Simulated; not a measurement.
# S4Tl3Ta, PBE: a self-consistent calculation at fixed positions

Program: an electronic-structure code (development build), plane waves with its own PAW datasets. The cell is strained, with displaced atoms. It was generated, and needn't be a real material.

## Input

Lengths are in Å, energies in eV and positions fractional. Keys for the starting density, mixing and convergence are left out.

```yaml
crystal:
  lattice:
    - [-3.876289, 3.965733, 3.809084]
    - [3.913044, -3.927549, 3.807655]
    - [3.750606, 3.801865, -3.7709]
  atoms:
    - { symbol: S, position: [0.358961, 0.364785, 0.364995] }
    - { symbol: S, position: [0.644495, 0.017864, 0.004178] }
    - { symbol: S, position: [0.015987, 0.018884, 0.658968] }
    - { symbol: S, position: [0.015651, 0.666363, 0.009261] }
    - { symbol: Tl, position: [0.018243, 0.502655, 0.51048] }
    - { symbol: Tl, position: [0.505206, 0.988329, 0.488205] }
    - { symbol: Tl, position: [0.508766, 0.508537, 0.008382] }
    - { symbol: Ta, position: [0.987615, 0.001427, 0.008061] }
kpoints:
  mp_grid: { grid: [4, 4, 4], shift: [0.0, 0.5, 0.5] }
magnetization:
  spin_polarized: false
scf:
  occupations: { method: cold, width: 0.0132 }
  lower_state_search: "off"
hamiltonian:
  pseudopotentials: { kind: paw }
  xc: pbe
basis:
  ecutwfc: 420
```

## Result

- Free energy: -47878.0927 eV per cell, -5984.7616 eV per atom (its zero depends on the PAW datasets)
- Energy extrapolated to zero smearing: -47878.0927 eV per cell
- Valence electrons: 76
- k-points at the start of the run: 32
- Spin: not polarised

Electrons near each atom are the smooth valence density's integral over a sphere (radii in Å: S 1.32, Tl 1.40, Ta 1.40). The spheres may overlap, only waves up to 11 Å⁻¹ are summed, and the values aren't ionic charges.

| Atom | Electrons |
|---|---|
| S 1 | 5.25 |
| S 2 | 5.30 |
| S 3 | 5.26 |
| S 4 | 5.32 |
| Tl 5 | 11.16 |
| Tl 6 | 11.15 |
| Tl 7 | 11.15 |
| Ta 8 | 11.21 |

Long-wave Fourier components of the smooth valence density, as the integral over the cell of the density times exp(-iG·r), in electrons:

| h k l | d, Å | Re | Im |
|---|---|---|---|
| 1 -1 0 | 5.544 | 3.28 | 2.78 |
| 1 0 0 | 5.465 | 3.24 | -0.38 |
| 0 1 0 | 5.428 | 3.68 | 0.84 |
| 0 1 -1 | 5.410 | 3.59 | 0.83 |
| 1 0 -1 | 5.375 | 3.13 | 0.63 |
| 0 0 1 | 5.366 | 3.55 | -1.11 |
| 1 -1 1 | 3.882 | 24.8 | -1.81 |
| 1 -1 -1 | 3.830 | 24.6 | -1.24 |
| 1 1 -1 | 3.808 | 25.1 | 0.47 |
| 2 -1 0 | 3.193 | -1.69 | -5.67 |
| 1 -2 1 | 3.182 | -2.74 | 7.59 |
| 1 -2 0 | 3.171 | -3.03 | 7.99 |
| 2 -1 -1 | 3.160 | -1.55 | -5.30 |
| 2 0 -1 | 3.139 | -1.96 | -4.38 |

This state isn't known to be the ground state.
